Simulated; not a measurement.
# La2O2I2, PBE: a self-consistent calculation at fixed positions

Program: an electronic-structure code (development build), plane waves with its own PAW datasets. The cell is strained, with displaced atoms. It was generated, and needn't be a real material.

## Input

Lengths are in Å, energies in eV and positions fractional. Keys for the starting density, mixing and convergence are left out.

```yaml
crystal:
  lattice:
    - [4.143799, -0.154905, 0.03293]
    - [-0.154905, 3.974225, 0.008825]
    - [0.07252, 0.019434, 8.935273]
  atoms:
    - { symbol: La, position: [0.988026, 0.49497, 0.130677] }
    - { symbol: La, position: [0.531432, 0.010934, 0.862347] }
    - { symbol: O, position: [0.016313, 0.001405, 0.987557] }
    - { symbol: O, position: [0.464871, 0.511664, 0.023826] }
    - { symbol: I, position: [0.978931, 0.503195, 0.676505] }
    - { symbol: I, position: [0.463368, 0.955691, 0.322798] }
kpoints:
  mp_grid: { grid: [4, 5, 2], shift: [0.0, 0.5, 0.0] }
magnetization:
  spin_polarized: false
scf:
  occupations: { method: fermi_dirac }
  lower_state_search: "off"
hamiltonian:
  pseudopotentials: { kind: paw }
  xc: pbe
basis:
  ecutwfc: 420
```

## Result

- Free energy: -28671.5682 eV per cell, -4778.5947 eV per atom (its zero depends on the PAW datasets)
- Energy extrapolated to zero smearing: -28671.5682 eV per cell
- Valence electrons: 68
- k-points at the start of the run: 22
- Spin: not polarised

Electrons near each atom are the smooth valence density's integral over a sphere (radii in Å: La 1.40, O 0.95, I 1.40). The spheres may overlap, only waves up to 11 Å⁻¹ are summed, and the values aren't ionic charges.

| Atom | Electrons |
|---|---|
| La 1 | 8.41 |
| La 2 | 8.30 |
| O 3 | 5.73 |
| O 4 | 5.73 |
| I 5 | 15.20 |
| I 6 | 15.20 |

Long-wave Fourier components of the smooth valence density, as the integral over the cell of the density times exp(-iG·r), in electrons:

| h k l | d, Å | Re | Im |
|---|---|---|---|
| 0 0 1 | 8.934 | 10.3 | -0.22 |
| 0 0 2 | 4.467 | -6.97 | -0.87 |
| 1 0 0 | 4.134 | 0.44 | -1.24 |
| 0 1 0 | 3.966 | -0.48 | 3.41 |
| 1 0 1 | 3.776 | -4.30 | 14.1 |
| 1 0 -1 | 3.729 | 4.81 | -14.3 |
| 0 1 1 | 3.632 | 3.00 | -13.1 |
| 0 1 -1 | 3.618 | -2.83 | 10.0 |
| 1 0 2 | 3.059 | 2.76 | -23.3 |
| 1 0 -2 | 3.010 | -1.70 | 20.9 |
| 0 0 3 | 2.978 | 21.6 | -1.24 |
| 1 -1 0 | 2.978 | -19.1 | 0.18 |
| 0 1 2 | 2.974 | -1.79 | 24.2 |
| 0 1 -2 | 2.958 | 1.77 | -27.0 |

This state isn't known to be the ground state.
